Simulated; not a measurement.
# O4Li, r2SCAN: a self-consistent calculation at fixed positions

Program: an electronic-structure code (development build), plane waves with its own PAW datasets. The system is an isolated atom, molecule or cluster in a periodic box.

## Input

Lengths are in Å, energies in eV and positions fractional. Keys for the starting density, mixing and convergence are left out.

```yaml
crystal:
  lattice:
    - [12.450835, 0.0, 0.0]
    - [0.0, 12.901404, 0.0]
    - [0.0, 0.0, 13.400277]
  atoms:
    - { symbol: O, position: [0.401888412, 0.611745942, 0.423192219] }
    - { symbol: O, position: [0.598111588, 0.612147157, 0.434766704] }
    - { symbol: Li, position: [0.495237161, 0.494212858, 0.485783766] }
    - { symbol: O, position: [0.476340873, 0.506828559, 0.62658634] }
    - { symbol: O, position: [0.49194804, 0.387852843, 0.37341366] }
kpoints:
  mp_grid: { grid: [1, 1, 1], shift: [0.0, 0.0, 0.0] }
magnetization:
  spin_polarized: true
scf:
  occupations: { method: fermi_dirac }
hamiltonian:
  pseudopotentials: { kind: paw }
  xc: r2scan
basis:
  ecutwfc: 500
```

## Result

- Free energy: -2462.2216 eV per cell, -492.4443 eV per atom (its zero depends on the PAW datasets)
- Energy extrapolated to zero smearing: -2462.1801 eV per cell
- Valence electrons: 27
- k-points at the start of the run: 1
- Spin: collinear
- Total spin moment of the cell: about 7.0 μB

Electrons near each atom are the smooth valence density's integral over a sphere (radii in Å: O 0.95, Li 1.40). The spheres may overlap, only waves up to 11 Å⁻¹ are summed, and the values aren't ionic charges. The spin moments are the program's own, from other spheres that don't overlap.

| Atom | Electrons | Spin moment, μB |
|---|---|---|
| O 1 | 5.13 | 1.54 |
| O 2 | 5.13 | 1.53 |
| Li 3 | 3.26 | -0.02 |
| O 4 | 5.14 | 1.43 |
| O 5 | 5.11 | 1.54 |

Long-wave Fourier components of the smooth valence density, as its integral over the cell times exp(-iG·r), in electrons:

| h k l | d, Å | Re | Im |
|---|---|---|---|
| 0 0 1 | 13.400 | -21.7 | -5.42 |
| 0 1 0 | 12.901 | -22.2 | 4.12 |
| 1 0 0 | 12.451 | -24.1 | -1.26 |
| 0 1 1 | 9.294 | 18.2 | -1.29 |
| 0 1 -1 | 9.294 | 17.3 | -7.42 |
| 1 0 1 | 9.121 | 19.4 | 5.17 |
| 1 0 -1 | 9.121 | 19.0 | -3.62 |
| 1 1 0 | 8.959 | 19.8 | -1.44 |
| 1 -1 0 | 8.959 | 20.1 | 3.80 |
| 1 1 1 | 7.448 | -15.7 | -0.05 |
| 1 1 -1 | 7.448 | -15.6 | 4.58 |
| 1 -1 1 | 7.448 | -16.5 | -6.13 |
| 1 -1 -1 | 7.448 | -15.6 | -1.38 |
| 0 0 2 | 6.700 | 9.20 | 9.30 |

This state isn't known to be the ground state.
